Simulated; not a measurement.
# Si2Co2Dy, r2SCAN: a self-consistent calculation at fixed positions

Program: an electronic-structure code (development build), plane waves with its own PAW datasets. The cell matches entry 1541024 of the Crystallography Open Database, at 1.040 times its volume per atom.

## Input

Lengths are in Å, energies in eV and positions fractional. Keys for the starting density, mixing and convergence are left out.

```yaml
crystal:
  lattice:
    - [-1.99424797, 1.99424797, 4.94001973]
    - [1.99424797, -1.99424797, 4.94001973]
    - [1.99424797, 1.99424797, -4.94001973]
  atoms:
    - { symbol: Si, position: [0.38, 0.38, 0.0] }
    - { symbol: Si, position: [0.62, 0.62, 0.0] }
    - { symbol: Co, position: [0.75, 0.25, 0.5] }
    - { symbol: Co, position: [0.25, 0.75, 0.5] }
    - { symbol: Dy, position: [0.0, 0.0, 0.0] }
kpoints:
  mp_grid: { grid: [5, 5, 6], shift: [0.5, 0.5, 0.5] }
magnetization:
  spin_polarized: false
scf:
  occupations: { method: fermi_dirac }
  lower_state_search: standard
hamiltonian:
  pseudopotentials: { kind: paw }
  xc: r2scan
basis:
  ecutwfc: 500
```

## Result

- Free energy: -22157.8307 eV per cell, -4431.5661 eV per atom (its zero depends on the PAW datasets)
- Energy extrapolated to zero smearing: -22157.6687 eV per cell
- Valence electrons: 62
- k-points at the start of the run: 75 (the crystal's symmetry wasn't imposed)
- Spin: not polarised

Electrons near each atom are the smooth valence density's integral over a sphere (radii in Å: Si 1.40, Co 1.39, Dy 1.40). The spheres may overlap, only waves up to 11 Å⁻¹ are summed, and the values aren't ionic charges.

| Atom | Electrons |
|---|---|
| Si 1 | 3.68 |
| Si 2 | 3.68 |
| Co 3 | 16.81 |
| Co 4 | 16.81 |
| Dy 5 | 17.81 |

Long-wave Fourier components of the smooth valence density, as its integral over the cell times exp(-iG·r), in electrons:

| h k l | d, Å | Re | Im |
|---|---|---|---|
| 1 1 -1 | 4.940 | -13.5 | 0.00 |
| 0 1 0 | 3.699 | 11.8 | 0.00 |
| 0 1 -1 | 3.699 | 11.8 | 0.00 |
| 1 0 0 | 3.699 | 11.8 | 0.00 |
| 1 0 -1 | 3.699 | 11.8 | 0.00 |
| 0 0 1 | 2.820 | -10.7 | 0.00 |
| 1 -1 0 | 2.820 | -10.7 | 0.00 |
| 1 2 -2 | 2.539 | 11.8 | 0.00 |
| 1 2 -1 | 2.539 | 11.8 | 0.00 |
| 2 1 -2 | 2.539 | 11.8 | 0.00 |
| 2 1 -1 | 2.539 | 11.8 | 0.00 |
| 2 2 -2 | 2.470 | 32.1 | 0.00 |
| 0 2 -1 | 2.449 | 33.1 | 0.00 |
| 1 1 0 | 2.449 | 33.1 | 0.00 |

This state isn't known to be the ground state.
